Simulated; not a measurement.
# Cu2Bi2Ba2, PBE: a self-consistent calculation at fixed positions

Program: an electronic-structure code (development build), plane waves with its own PAW datasets. The cell is strained, with displaced atoms. It was generated, and needn't be a real material.

## Input

Lengths are in Å, energies in eV and positions fractional. Keys for the starting density, mixing and convergence are left out.

```yaml
crystal:
  lattice:
    - [4.819878, -0.06548, 0.006869]
    - [-2.466646, 3.933608, 0.019595]
    - [0.013717, 0.053104, 9.616549]
  atoms:
    - { symbol: Cu, position: [0.309806, 0.670797, 0.759612] }
    - { symbol: Cu, position: [0.660809, 0.334666, 0.24993] }
    - { symbol: Bi, position: [0.349036, 0.668357, 0.248596] }
    - { symbol: Bi, position: [0.638645, 0.284062, 0.733474] }
    - { symbol: Ba, position: [0.96962, 0.954629, 0.002724] }
    - { symbol: Ba, position: [0.030691, 0.995449, 0.511995] }
kpoints:
  mp_grid: { grid: [5, 5, 2], shift: [0.0, 0.5, 0.5] }
magnetization:
  spin_polarized: false
scf:
  occupations: { method: fermi_dirac, width: 0.0181 }
  lower_state_search: "off"
hamiltonian:
  pseudopotentials: { kind: paw }
  xc: pbe
basis:
  ecutwfc: 420
```

## Result

- Free energy: -49945.4034 eV per cell, -8324.2339 eV per atom (its zero depends on the PAW datasets)
- Energy extrapolated to zero smearing: -49945.4033 eV per cell
- Valence electrons: 88
- k-points at the start of the run: 25
- Spin: not polarised

Electrons near each atom are the smooth valence density's integral over a sphere (radii in Å: Cu 1.40, Bi 1.40, Ba 1.40). The spheres may overlap, only waves up to 11 Å⁻¹ are summed, and the values aren't ionic charges.

| Atom | Electrons |
|---|---|
| Cu 1 | 18.51 |
| Cu 2 | 18.43 |
| Bi 3 | 13.03 |
| Bi 4 | 13.08 |
| Ba 5 | 7.37 |
| Ba 6 | 7.38 |

Long-wave Fourier components of the smooth valence density, as the integral over the cell of the density times exp(-iG·r), in electrons:

| h k l | d, Å | Re | Im |
|---|---|---|---|
| 0 0 1 | 9.616 | -0.19 | 0.39 |
| 0 0 2 | 4.808 | -44.2 | -1.70 |
| 1 -1 0 | 4.152 | -18.3 | -2.48 |
| 1 0 0 | 4.048 | -17.0 | -1.85 |
| 0 1 0 | 3.900 | -13.0 | 0.77 |
| 1 -1 -1 | 3.816 | 9.57 | 6.71 |
| 1 -1 1 | 3.807 | -9.43 | -2.20 |
| 1 0 1 | 3.743 | 13.2 | 2.42 |
| 1 0 -1 | 3.720 | -12.7 | -2.25 |
| 0 1 1 | 3.628 | -10.2 | 6.47 |
| 0 1 -1 | 3.599 | 9.34 | -0.39 |
| 0 0 3 | 3.205 | -0.30 | 1.29 |
| 1 -1 -2 | 3.148 | 34.8 | 0.36 |
| 1 -1 2 | 3.137 | 29.2 | -1.03 |

This state isn't known to be the ground state.
